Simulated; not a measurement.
# Ag4Cl2, PBE: a self-consistent calculation at fixed positions

Program: an electronic-structure code (development build), plane waves with its own PAW datasets. The cell is a known structure type with other elements put in, then strained and with its atoms displaced. It was generated, and needn't be a real material.

## Input

Lengths are in Å, energies in eV and positions fractional. Keys for the starting density, mixing and convergence are left out.

```yaml
crystal:
  lattice:
    - [-0.16003, 4.005711, 4.042573]
    - [4.099298, -0.15291, 4.035453]
    - [4.099374, 3.998667, -0.152987]
  atoms:
    - { symbol: Ag, position: [0.661587, 0.593202, 0.621335] }
    - { symbol: Ag, position: [0.125684, 0.600415, 0.629316] }
    - { symbol: Ag, position: [0.596505, 0.638828, 0.095062] }
    - { symbol: Ag, position: [0.656365, 0.119888, 0.601198] }
    - { symbol: Cl, position: [0.008887, 0.974302, 0.012696] }
    - { symbol: Cl, position: [0.256969, 0.231986, 0.247702] }
kpoints:
  mp_grid: { grid: [4, 4, 4], shift: [0.0, 0.5, 0.5] }
magnetization:
  spin_polarized: false
scf:
  occupations: { method: fermi_dirac }
  lower_state_search: "off"
hamiltonian:
  pseudopotentials: { kind: paw }
  xc: pbe
basis:
  ecutwfc: 420
```

## Result

- Free energy: -32520.2942 eV per cell, -5420.0490 eV per atom (its zero depends on the PAW datasets)
- Energy extrapolated to zero smearing: -32520.2225 eV per cell
- Valence electrons: 90
- k-points at the start of the run: 32
- Spin: not polarised

Electrons near each atom are the smooth valence density's integral over a sphere (radii in Å: Ag 1.40, Cl 1.28). The spheres may overlap, only waves up to 11 Å⁻¹ are summed, and the values aren't ionic charges.

| Atom | Electrons |
|---|---|
| Ag 1 | 17.94 |
| Ag 2 | 17.86 |
| Ag 3 | 17.85 |
| Ag 4 | 17.85 |
| Cl 5 | 6.04 |
| Cl 6 | 6.03 |

Long-wave Fourier components of the smooth valence density, as its integral over the cell times exp(-iG·r), in electrons:

| h k l | d, Å | Re | Im |
|---|---|---|---|
| 1 0 0 | 4.824 | -13.9 | 18.9 |
| 0 1 0 | 4.817 | -18.8 | 15.0 |
| 0 0 1 | 4.816 | -16.6 | 17.3 |
| 1 1 1 | 4.583 | -12.4 | -20.6 |
| 0 1 1 | 4.175 | 0.99 | -0.07 |
| 1 1 0 | 4.111 | 1.10 | -0.14 |
| 1 0 1 | 4.074 | -8.78 | -1.19 |
| 1 0 -1 | 2.989 | 5.86 | -7.68 |
| 1 -1 0 | 2.975 | 5.73 | 1.57 |
| 0 1 -1 | 2.949 | 6.90 | 10.4 |
| 1 2 1 | 2.873 | 6.01 | 4.45 |
| 1 1 2 | 2.860 | 7.69 | -2.73 |
| 2 1 1 | 2.842 | 5.40 | 4.25 |
| 1 -1 -1 | 2.556 | 18.7 | 18.1 |

This state isn't known to be the ground state.
